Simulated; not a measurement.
# Ni3S2Sn2, PBEsol with spin-orbit coupling: a self-consistent calculation at fixed positions

Program: an electronic-structure code (development build), plane waves with its own PAW datasets. The cell is a known structure type with other elements put in, then strained and with its atoms displaced. It was generated, and needn't be a real material.

## Input

Lengths are in Å, energies in eV and positions fractional. Keys for the starting density, mixing and convergence are left out.

```yaml
crystal:
  lattice:
    - [2.594009, 4.529491, -0.031456]
    - [-2.75071, 4.619962, 0.033011]
    - [-0.000422, -3.049081, 4.220608]
  atoms:
    - { symbol: Ni, position: [0.999939, 0.043477, 0.513101] }
    - { symbol: Ni, position: [0.467838, 0.072655, 0.513292] }
    - { symbol: Ni, position: [0.007041, 0.47447, 0.472033] }
    - { symbol: S, position: [0.3409, 0.282457, 0.862788] }
    - { symbol: S, position: [0.700695, 0.724427, 0.138946] }
    - { symbol: Sn, position: [0.533767, 0.494858, 0.484964] }
    - { symbol: Sn, position: [0.995904, 0.988591, 0.986107] }
kpoints:
  mp_grid: { grid: [4, 4, 4], shift: [0.0, 0.5, 0.0] }
magnetization:
  noncollinear: true
  spin_orbit: true
scf:
  occupations: { method: fermi_dirac }
hamiltonian:
  pseudopotentials: { kind: paw_fr }
  xc: pbesol
basis:
  ecutwfc: 420
```

## Result

- Free energy: -31090.9667 eV per cell, -4441.5667 eV per atom (its zero depends on the PAW datasets)
- Energy extrapolated to zero smearing: -31090.9094 eV per cell
- Valence electrons: 94
- k-points at the start of the run: 32
- Spin: spinor wavefunctions, with every site's spin moment under 0.01 μB

Electrons near each atom are the smooth valence density's integral over a sphere (radii in Å: Ni 1.38, S 1.32, Sn 1.40). The spheres may overlap, only waves up to 11 Å⁻¹ are summed, and the values aren't ionic charges.

| Atom | Electrons |
|---|---|
| Ni 1 | 18.13 |
| Ni 2 | 18.65 |
| Ni 3 | 18.27 |
| S 4 | 6.03 |
| S 5 | 5.48 |
| Sn 6 | 12.41 |
| Sn 7 | 12.38 |

Long-wave Fourier components of the smooth valence density, as its integral over the cell times exp(-iG·r), in electrons:

| h k l | d, Å | Re | Im |
|---|---|---|---|
| 0 1 0 | 4.422 | 12.2 | -13.2 |
| 1 1 -1 | 4.301 | 15.3 | 2.37 |
| 1 0 0 | 4.250 | 12.7 | -0.91 |
| 0 0 1 | 4.220 | -41.0 | -0.25 |
| 1 0 -1 | 3.729 | -3.09 | 3.60 |
| 0 1 -1 | 3.727 | -0.52 | 7.40 |
| 1 1 0 | 3.706 | -1.53 | -1.96 |
| 1 2 -1 | 2.687 | 4.63 | -4.96 |
| 1 -1 0 | 2.671 | 7.93 | -4.34 |
| 0 1 1 | 2.649 | 6.03 | 17.3 |
| 2 1 -1 | 2.610 | 4.40 | -3.39 |
| 1 1 -2 | 2.603 | 4.08 | -0.87 |
| 1 0 1 | 2.572 | 3.00 | 0.53 |
| 0 2 -1 | 2.293 | -30.6 | 12.7 |

This state isn't known to be the ground state.
